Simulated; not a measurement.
# CoSiAg2Se4, PBE +U: a self-consistent calculation at fixed positions

Program: an electronic-structure code (development build), plane waves with its own PAW datasets. The cell is a known structure type with other elements put in, then strained and with its atoms displaced. It was generated, and needn't be a real material.

## Input

Lengths are in Å, energies in eV and positions fractional. Keys for the starting density, mixing and convergence are left out.

```yaml
crystal:
  lattice:
    - [0.163109, 5.701931, -0.018753]
    - [5.660713, 0.163109, -0.092149]
    - [3.002197, 2.950894, -5.693457]
  atoms:
    - { symbol: Co, position: [0.994058, 0.015973, 0.982321], spin: 3.0 }
    - { symbol: Si, position: [0.519082, 0.519071, 0.984833] }
    - { symbol: Ag, position: [0.755644, 0.258546, 0.49725] }
    - { symbol: Ag, position: [0.26587, 0.75832, 0.490243] }
    - { symbol: Se, position: [0.400737, 0.373268, 0.753915] }
    - { symbol: Se, position: [0.602383, 0.158855, 0.245854] }
    - { symbol: Se, position: [0.875578, 0.875658, 0.764057] }
    - { symbol: Se, position: [0.145222, 0.598365, 0.253774] }
kpoints:
  mp_grid: { grid: [4, 4, 3], shift: [0.0, 0.0, 0.0] }
magnetization:
  spin_polarized: true
scf:
  occupations: { method: tetrahedron }
hamiltonian:
  pseudopotentials: { kind: paw }
  xc: pbe
  hubbard:
    projectors: all-electron-ortho-atomic
    sites:
      - { species: Co, l: d, u_eff: 6.64 }
      - { species: Se, l: p, u_eff: 0.0 }
    v: [{ species: [Co, Se], l: [d, p], v: 1.16, r_cut: 2.825 }]
basis:
  ecutwfc: 420
```

## Result

- Free energy: -42818.1299 eV per cell, -5352.2662 eV per atom (its zero depends on the PAW datasets)
- Valence electrons: 123
- k-points at the start of the run: 26
- Spin: collinear
- Total spin moment of the cell: about 3.0 μB

Electrons near each atom are the smooth valence density's integral over a sphere (radii in Å: Co 1.39, Si 1.40, Ag 1.40, Se 1.40). The spheres may overlap, only waves up to 11 Å⁻¹ are summed, and the values aren't ionic charges. The spin moments are the program's own, from other spheres that don't overlap.

| Atom | Electrons | Spin moment, μB |
|---|---|---|
| Co 1 | 16.06 | 2.52 |
| Si 2 | 3.44 | 0.01 |
| Ag 3 | 18.38 | 0.01 |
| Ag 4 | 18.27 | 0.01 |
| Se 5 | 15.23 | 0.02 |
| Se 6 | 15.28 | 0.03 |
| Se 7 | 15.27 | 0.02 |
| Se 8 | 15.20 | 0.03 |

Long-wave Fourier components of the smooth valence density, as its integral over the cell times exp(-iG·r), in electrons:

| h k l | d, Å | Re | Im |
|---|---|---|---|
| 0 0 1 | 5.636 | -13.9 | 0.52 |
| 0 1 1 | 5.118 | 10.9 | 4.20 |
| 1 0 1 | 5.093 | 8.50 | 4.54 |
| 1 0 0 | 5.072 | 7.46 | -0.09 |
| 0 1 0 | 4.989 | 8.78 | -4.92 |
| 1 1 1 | 4.131 | -14.1 | 5.99 |
| 1 -1 0 | 3.901 | -13.0 | -0.53 |
| 1 1 2 | 3.376 | 36.8 | -45.5 |
| 1 1 0 | 3.290 | 43.0 | 41.6 |
| 1 -1 -1 | 3.236 | 40.5 | -45.6 |
| 1 -1 1 | 3.180 | 42.3 | 47.3 |
| 0 1 2 | 3.176 | 11.7 | 4.90 |
| 1 0 2 | 3.144 | 14.6 | 5.86 |
| 1 0 -1 | 3.129 | 16.6 | -0.88 |

This state isn't known to be the ground state.
